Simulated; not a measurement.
# CsGdS2, B3LYP: a self-consistent calculation at fixed positions

Program: an electronic-structure code (development build), plane waves with its own PAW datasets. The cell is a known structure type with other elements put in, at an estimated volume. It was generated, and needn't be a real material.

## Input

Lengths are in Å, energies in eV and positions fractional. Keys for the starting density, mixing and convergence are left out.

```yaml
crystal:
  lattice:
    - [4.191384, 0.0, 0.0]
    - [-2.095692, 3.629851, 0.0]
    - [-2.095692, 1.20995, 7.545381]
  atoms:
    - { symbol: Cs, position: [0.0, 0.0, 0.0] }
    - { symbol: Gd, position: [0.5, 0.5, 0.5], spin: 7.0 }
    - { symbol: S, position: [0.23463, 0.76537, 0.70389] }
    - { symbol: S, position: [0.76537, 0.23463, 0.29611] }
kpoints:
  mp_grid: { grid: [3, 3, 1], shift: [0, 0, 0] }
magnetization:
  spin_polarized: true
scf:
  occupations: { method: fermi_dirac, width: 0.0147 }
hamiltonian:
  pseudopotentials: { kind: paw }
  xc: b3lyp
basis:
  ecutwfc: 420
```

## Result

The hybrid ran on the mesh above. Its free energy and density were then corrected to a 5×5×3 mesh, by adding the change that a BLYP run showed between the two meshes.

- Free energy: -16854.8243 eV per cell, -4213.7061 eV per atom (its zero depends on the PAW datasets)
- Valence electrons: 39
- k-points at the start of the run: 4
- Spin: collinear
- Total spin moment of the cell: about 7.0 μB

Electrons near each atom are the smooth valence density's integral over a sphere (radii in Å: Cs 1.40, Gd 1.40, S 1.32). The spheres may overlap, only waves up to 11 Å⁻¹ are summed, and the values aren't ionic charges. The spin moments are the program's own, from other spheres that don't overlap.

| Atom | Electrons | Spin moment, μB |
|---|---|---|
| Cs 1 | 6.74 | 0.00 |
| Gd 2 | 15.52 | 6.99 |
| S 3 | 5.41 | -0.03 |
| S 4 | 5.41 | -0.03 |

Long-wave Fourier components of the smooth valence density, as its integral over the cell times exp(-iG·r), in electrons:

| h k l | d, Å | Re | Im |
|---|---|---|---|
| 0 0 1 | 7.545 | -11.8 | 0.00 |
| 0 0 2 | 3.773 | 10.3 | 0.00 |
| 1 0 0 | 3.584 | -6.99 | 0.00 |
| 0 1 0 | 3.584 | -6.99 | 0.00 |
| 1 -1 -1 | 3.584 | -6.99 | 0.00 |
| 0 1 1 | 3.456 | 8.75 | 0.00 |
| 1 0 -1 | 3.456 | 8.75 | 0.00 |
| 1 -1 0 | 3.456 | 8.75 | 0.00 |
| 1 0 1 | 3.055 | 18.9 | 0.00 |
| 0 1 -1 | 3.055 | 18.9 | 0.00 |
| 1 -1 -2 | 3.055 | 18.9 | 0.00 |
| 0 1 2 | 2.832 | -4.93 | 0.00 |
| 1 0 -2 | 2.832 | -4.93 | 0.00 |
| 1 -1 1 | 2.832 | -4.93 | 0.00 |

This state isn't known to be the ground state.
